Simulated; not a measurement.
# Cd6Lu2, r2SCAN: a self-consistent calculation at fixed positions

Program: an electronic-structure code (development build), plane waves with its own PAW datasets. The cell is a known structure type with other elements put in, at an estimated volume, with no exact symmetry. It was generated, and needn't be a real material.

## Input

Lengths are in Å, energies in eV and positions fractional. Keys for the starting density, mixing and convergence are left out.

```yaml
crystal:
  lattice:
    - [3.60991717, 5.36779041, 0.02437819]
    - [3.63993216, -5.3881676, 0.00293057]
    - [-0.01824843, -0.00972934, -4.88668442]
  atoms:
    - { symbol: Cd, position: [0.331873, 0.217266, 0.690519] }
    - { symbol: Cd, position: [0.734863, 0.927805, 0.245627] }
    - { symbol: Cd, position: [0.068058, 0.287203, 0.212044] }
    - { symbol: Cd, position: [0.887525, 0.716778, 0.720549] }
    - { symbol: Lu, position: [0.285715, 0.618733, 0.743984] }
    - { symbol: Lu, position: [0.63018, 0.321901, 0.232992] }
    - { symbol: Cd, position: [0.861452, 0.150889, 0.779349] }
    - { symbol: Cd, position: [0.162943, 0.798947, 0.336868] }
kpoints:
  mp_grid: { grid: [3, 3, 4], shift: [0.5, 0.0, 0.0] }
magnetization:
  spin_polarized: false
scf:
  occupations: { method: fermi_dirac }
  lower_state_search: "off"
hamiltonian:
  pseudopotentials: { kind: paw }
  xc: r2scan
basis:
  ecutwfc: 500
```

## Result

- Free energy: -79094.8660 eV per cell, -9886.8582 eV per atom (its zero depends on the PAW datasets)
- Energy extrapolated to zero smearing: -79094.8203 eV per cell
- Valence electrons: 170
- k-points at the start of the run: 19
- Spin: not polarised

Electrons near each atom are the smooth valence density's integral over a sphere (radii in Å: Cd 1.40, Lu 1.40). The spheres may overlap, only waves up to 11 Å⁻¹ are summed, and the values aren't ionic charges.

| Atom | Electrons |
|---|---|
| Cd 1 | 18.90 |
| Cd 2 | 18.92 |
| Cd 3 | 19.04 |
| Cd 4 | 18.88 |
| Lu 5 | 22.88 |
| Lu 6 | 22.76 |
| Cd 7 | 18.97 |
| Cd 8 | 18.94 |

Long-wave Fourier components of the smooth valence density, as its integral over the cell times exp(-iG·r), in electrons:

| h k l | d, Å | Re | Im |
|---|---|---|---|
| 0 1 0 | 6.027 | 1.62 | -12.0 |
| 1 0 0 | 5.996 | 20.0 | -0.68 |
| 1 -1 0 | 5.378 | -3.46 | 8.92 |
| 0 0 1 | 4.887 | -9.11 | 1.36 |
| 1 0 -1 | 3.804 | -21.4 | 9.15 |
| 0 1 -1 | 3.803 | 11.9 | -1.34 |
| 0 1 1 | 3.788 | -16.1 | -24.4 |
| 1 0 1 | 3.772 | 22.0 | 17.2 |
| 1 1 0 | 3.625 | 19.8 | 33.5 |
| 1 -1 -1 | 3.624 | 6.57 | 4.36 |
| 1 -1 1 | 3.609 | -7.58 | 27.6 |
| 1 -2 0 | 3.221 | 2.36 | 20.6 |
| 2 -1 0 | 3.207 | 1.22 | 25.8 |
| 0 2 0 | 3.014 | -53.1 | -2.75 |

This state isn't known to be the ground state.
